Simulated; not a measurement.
# Ru2Se4, RPBE with spin-orbit coupling: a self-consistent calculation at fixed positions

Program: an electronic-structure code (development build), plane waves with its own PAW datasets. The cell is a known structure type with other elements put in, at an estimated volume. It was generated, and needn't be a real material.

## Input

Lengths are in Å, energies in eV and positions fractional. Keys for the starting density, mixing and convergence are left out.

```yaml
crystal:
  lattice:
    - [1.8440079, 3.19391638, 0.0]
    - [5.5320237, -3.19391638, 0.0]
    - [0.0, 0.0, 5.23426698]
  atoms:
    - { symbol: Ru, position: [0.0, 0.0, 0.0], spin: 2, spin_axis: [0.0, 0.0, 1.0] }
    - { symbol: Ru, position: [0.5, 0.5, 0.0], spin: 2, spin_axis: [0.0, 0.0, 1.0] }
    - { symbol: Se, position: [0.0, 0.33333, 0.2492] }
    - { symbol: Se, position: [0.5, 0.83333, 0.2492] }
    - { symbol: Se, position: [0.0, 0.66667, 0.7508] }
    - { symbol: Se, position: [0.5, 0.16667, 0.7508] }
kpoints:
  mp_grid: { grid: [5, 3, 4], shift: [0.0, 0.0, 0.5] }
magnetization:
  noncollinear: true
  spin_orbit: true
scf:
  occupations: { method: fermi_dirac }
hamiltonian:
  pseudopotentials: { kind: paw_fr }
  xc: rpbe
basis:
  ecutwfc: 420
```

## Result

- Free energy: -33676.9500 eV per cell, -5612.8250 eV per atom (its zero depends on the PAW datasets)
- Energy extrapolated to zero smearing: -33676.8377 eV per cell
- Valence electrons: 96
- k-points at the start of the run: 18
- Spin: spinor wavefunctions, with every site's spin moment under 0.01 μB

Electrons near each atom are the smooth valence density's integral over a sphere (radii in Å: Ru 1.40, Se 1.40). The spheres may overlap, only waves up to 11 Å⁻¹ are summed, and the values aren't ionic charges.

| Atom | Electrons |
|---|---|
| Ru 1 | 15.24 |
| Ru 2 | 15.24 |
| Se 3 | 15.05 |
| Se 4 | 15.05 |
| Se 5 | 15.05 |
| Se 6 | 15.05 |

Long-wave Fourier components of the smooth valence density, as the integral over the cell of the density times exp(-iG·r), in electrons:

| h k l | d, Å | Re | Im |
|---|---|---|---|
| 0 0 1 | 5.234 | 26.9 | 0.00 |
| 1 -1 0 | 3.194 | -2.14 | 0.00 |
| 1 1 0 | 3.194 | -2.14 | 0.00 |
| 0 2 0 | 3.194 | -2.15 | 0.00 |
| 1 -1 1 | 2.726 | 52.5 | 0.00 |
| 1 -1 -1 | 2.726 | -17.7 | 0.00 |
| 1 1 1 | 2.726 | -17.7 | 0.00 |
| 1 1 -1 | 2.726 | 52.5 | 0.00 |
| 0 2 1 | 2.726 | 52.6 | 0.00 |
| 0 2 -1 | 2.726 | -17.7 | 0.00 |
| 0 0 2 | 2.617 | -22.6 | 0.00 |
| 1 1 2 | 2.024 | 27.2 | 0.00 |
| 1 1 -2 | 2.024 | 27.7 | 0.00 |
| 1 -1 2 | 2.024 | 27.7 | 0.00 |

This state isn't known to be the ground state.
